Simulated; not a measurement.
# Se2CaNaCu2, a composed functional: a self-consistent calculation at fixed positions

Program: an electronic-structure code (development build), plane waves with its own PAW datasets. The cell is a crystal's, with a point defect. It was generated, and needn't be a real material.

## Input

Lengths are in Å, energies in eV and positions fractional. Keys for the starting density, mixing and convergence are left out.

```yaml
crystal:
  lattice:
    - [4.126645, 0.008602, 0.007202]
    - [0.008602, 4.142635, 9.0e-06]
    - [0.01198, 1.5e-05, 6.854529]
  atoms:
    - { symbol: Se, position: [0.261449, 0.24115, 0.729986] }
    - { symbol: Se, position: [0.752282, 0.770365, 0.268095] }
    - { symbol: Ca, position: [0.288988, 0.232309, 0.139093] }
    - { symbol: Na, position: [0.779725, 0.7421, 0.848527] }
    - { symbol: Cu, position: [0.737114, 0.273016, 0.485359], spin: 1.0 }
    - { symbol: Cu, position: [0.232709, 0.753995, 0.51206], spin: 1.0 }
kpoints:
  mp_grid: { grid: [3, 3, 2], shift: [0, 0, 0] }
magnetization:
  spin_polarized: true
scf:
  occupations: { method: fermi_dirac }
hamiltonian:
  pseudopotentials: { kind: paw }
  xc:
    exchange: pbe
    correlation: pbe
    exx: { coeff: 0.398, omega: 0.117 }
basis:
  ecutwfc: 420
```

## Result

The hybrid ran on the mesh above. Its free energy and density were then corrected to a 4×4×3 mesh, by adding the change that a PBE run showed between the two meshes.

- Free energy: -27499.3769 eV per cell, -4583.2295 eV per atom (its zero depends on the PAW datasets)
- Valence electrons: 89
- k-points at the start of the run: 10
- Spin: collinear
- Total spin moment of the cell: about 0.2 μB

Electrons near each atom are the smooth valence density's integral over a sphere (radii in Å: Se 1.40, Ca 1.40, Na 1.40, Cu 1.40). The spheres may overlap, only waves up to 11 Å⁻¹ are summed, and the values aren't ionic charges. The spin moments are the program's own, from other spheres that don't overlap.

| Atom | Electrons | Spin moment, μB |
|---|---|---|
| Se 1 | 15.17 | 0.01 |
| Se 2 | 15.20 | 0.01 |
| Ca 3 | 8.43 | 0.03 |
| Na 4 | 8.34 | 0.01 |
| Cu 5 | 18.46 | 0.03 |
| Cu 6 | 18.46 | 0.00 |

Long-wave Fourier components of the smooth valence density, as its integral over the cell times exp(-iG·r), in electrons:

| h k l | d, Å | Re | Im |
|---|---|---|---|
| 0 0 1 | 6.854 | -28.9 | -0.13 |
| 0 1 0 | 4.143 | 0.83 | 0.55 |
| 1 0 0 | 4.127 | -0.61 | 0.59 |
| 0 1 -1 | 3.545 | -8.75 | 1.52 |
| 0 1 1 | 3.545 | 12.5 | -1.40 |
| 1 0 1 | 3.541 | 15.6 | 1.71 |
| 1 0 -1 | 3.530 | -16.6 | -1.25 |
| 0 0 2 | 3.427 | 4.05 | 0.78 |
| 1 1 0 | 2.930 | -4.33 | 3.63 |
| 1 -1 0 | 2.917 | 4.24 | -8.77 |
| 1 1 1 | 2.696 | -31.3 | -1.13 |
| 1 1 -1 | 2.692 | -33.1 | 2.08 |
| 1 -1 1 | 2.687 | 33.6 | 4.59 |
| 1 -1 -1 | 2.682 | 29.4 | 1.41 |

This state isn't known to be the ground state.
